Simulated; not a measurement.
# Cs2SnNaF6, a composed functional: a self-consistent calculation at fixed positions

Program: an electronic-structure code (development build), plane waves with its own PAW datasets. The cell is disordered. It was generated, and needn't be a real material.

## Input

Lengths are in Å, energies in eV and positions fractional. Keys for the starting density, mixing and convergence are left out.

```yaml
crystal:
  lattice:
    - [6.190084, 1.350359, 1.997488]
    - [-0.08602, 5.370559, -0.559913]
    - [-0.215837, -0.63615, 5.852314]
  atoms:
    - { symbol: Cs, position: [0.20617, 0.529129, 0.487764] }
    - { symbol: Cs, position: [0.62423, 0.763924, 0.01257] }
    - { symbol: Sn, position: [0.056529, 0.356573, 0.991242] }
    - { symbol: Na, position: [0.089586, 0.884558, 0.098518] }
    - { symbol: F, position: [0.498354, 0.288769, 0.026278] }
    - { symbol: F, position: [0.604043, 0.428332, 0.584311] }
    - { symbol: F, position: [0.373273, 0.425912, 0.859] }
    - { symbol: F, position: [0.910938, 0.030558, 0.774414] }
    - { symbol: F, position: [0.664455, 0.092658, 0.552142] }
    - { symbol: F, position: [0.496616, 0.889541, 0.546651] }
kpoints:
  mp_grid: { grid: [3, 4, 3], shift: [0.5, 0.5, 0.5] }
magnetization:
  spin_polarized: false
scf:
  occupations: { method: gaussian, width: 0.08 }
  lower_state_search: "off"
hamiltonian:
  pseudopotentials: { kind: paw }
  xc: { exchange: r2scan, correlation: pbe }
basis:
  ecutwfc: 500
```

## Result

- Free energy: -23747.6160 eV per cell, -2374.7616 eV per atom (its zero depends on the PAW datasets)
- Energy extrapolated to zero smearing: -23747.5988 eV per cell
- Valence electrons: 83
- k-points at the start of the run: 18
- Spin: not polarised

Electrons near each atom are the smooth valence density's integral over a sphere (radii in Å: Cs 1.40, Sn 1.40, Na 1.40, F 0.96). The spheres may overlap, only waves up to 11 Å⁻¹ are summed, and the values aren't ionic charges.

| Atom | Electrons |
|---|---|
| Cs 1 | 6.73 |
| Cs 2 | 6.74 |
| Sn 3 | 12.13 |
| Na 4 | 8.31 |
| F 5 | 6.72 |
| F 6 | 6.62 |
| F 7 | 6.74 |
| F 8 | 6.67 |
| F 9 | 6.52 |
| F 10 | 6.62 |

Long-wave Fourier components of the smooth valence density, as its integral over the cell times exp(-iG·r), in electrons:

| h k l | d, Å | Re | Im |
|---|---|---|---|
| 1 0 0 | 6.289 | -6.14 | -1.63 |
| 0 0 1 | 5.521 | 11.5 | 13.0 |
| 0 1 0 | 5.153 | -2.88 | -9.35 |
| 1 0 1 | 4.899 | 9.47 | -14.0 |
| 1 1 0 | 4.496 | 4.99 | 13.0 |
| 0 1 -1 | 4.373 | -12.4 | -5.33 |
| 1 0 -1 | 3.663 | 20.0 | -4.46 |
| 1 -1 1 | 3.661 | 6.48 | 2.84 |
| 1 -1 0 | 3.618 | 4.14 | 10.1 |
| 1 1 -1 | 3.524 | 2.17 | -5.67 |
| 1 1 1 | 3.450 | -7.07 | 3.06 |
| 0 1 1 | 3.359 | 1.15 | -6.90 |
| 2 0 1 | 3.145 | 4.47 | 3.03 |
| 2 0 0 | 3.145 | 19.2 | -15.9 |

This state isn't known to be the ground state.
